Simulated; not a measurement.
# Tb2Ru2As2O2, PBE: a self-consistent calculation at fixed positions

Program: an electronic-structure code (development build), plane waves with its own PAW datasets. The cell matches entry 4329930 of the Crystallography Open Database, at 1.046 times its volume per atom.

## Input

Lengths are in Å, energies in eV and positions fractional. Keys for the starting density, mixing and convergence are left out.

```yaml
crystal:
  lattice:
    - [4.086309, 0.0, 0.0]
    - [0.0, 4.086309, 0.0]
    - [0.0, 0.0, 8.193143]
  atoms:
    - { symbol: Tb, position: [0.25, 0.25, 0.13338] }
    - { symbol: Tb, position: [0.75, 0.75, 0.86662] }
    - { symbol: Ru, position: [0.75, 0.25, 0.5] }
    - { symbol: Ru, position: [0.25, 0.75, 0.5] }
    - { symbol: As, position: [0.25, 0.25, 0.6664] }
    - { symbol: As, position: [0.75, 0.75, 0.3336] }
    - { symbol: O, position: [0.75, 0.25, 0.0] }
    - { symbol: O, position: [0.25, 0.75, 0.0] }
kpoints:
  mp_grid: { grid: [5, 5, 3], shift: [0.5, 0.5, 0.0] }
magnetization:
  spin_polarized: false
scf:
  occupations: { method: fermi_dirac }
  lower_state_search: "off"
hamiltonian:
  pseudopotentials: { kind: paw }
  xc: pbe
basis:
  ecutwfc: 420
```

## Result

- Free energy: -42490.7598 eV per cell, -5311.3450 eV per atom (its zero depends on the PAW datasets)
- Energy extrapolated to zero smearing: -42489.9406 eV per cell
- Valence electrons: 112
- k-points at the start of the run: 12
- Spin: not polarised

Electrons near each atom are the smooth valence density's integral over a sphere (radii in Å: Tb 1.40, Ru 1.40, As 1.40, O 0.95). The spheres may overlap, only waves up to 11 Å⁻¹ are summed, and the values aren't ionic charges.

| Atom | Electrons |
|---|---|
| Tb 1 | 16.89 |
| Tb 2 | 16.89 |
| Ru 3 | 15.31 |
| Ru 4 | 15.31 |
| As 5 | 14.41 |
| As 6 | 14.41 |
| O 7 | 5.66 |
| O 8 | 5.66 |

Long-wave Fourier components of the smooth valence density, as the integral over the cell of the density times exp(-iG·r), in electrons:

| h k l | d, Å | Re | Im |
|---|---|---|---|
| 0 0 1 | 8.193 | -8.84 | 0.00 |
| 0 0 2 | 4.097 | 19.8 | 0.00 |
| 0 1 1 | 3.657 | -0.24 | 0.00 |
| 0 1 -1 | 3.657 | 0.24 | 0.00 |
| 1 0 1 | 3.657 | -0.24 | 0.00 |
| 1 0 -1 | 3.657 | 0.24 | 0.00 |
| 0 1 2 | 2.893 | -39.5 | 0.00 |
| 0 1 -2 | 2.893 | 39.5 | 0.00 |
| 1 0 2 | 2.893 | -39.5 | 0.00 |
| 1 0 -2 | 2.893 | 39.5 | 0.00 |
| 1 1 0 | 2.889 | -14.7 | 0.00 |
| 1 -1 0 | 2.889 | 14.7 | 0.00 |
| 0 0 3 | 2.731 | -7.73 | 0.00 |
| 1 1 1 | 2.725 | -14.1 | 0.00 |

This state isn't known to be the ground state. Spin polarisation was switched off, and a magnetic state may lie much lower.
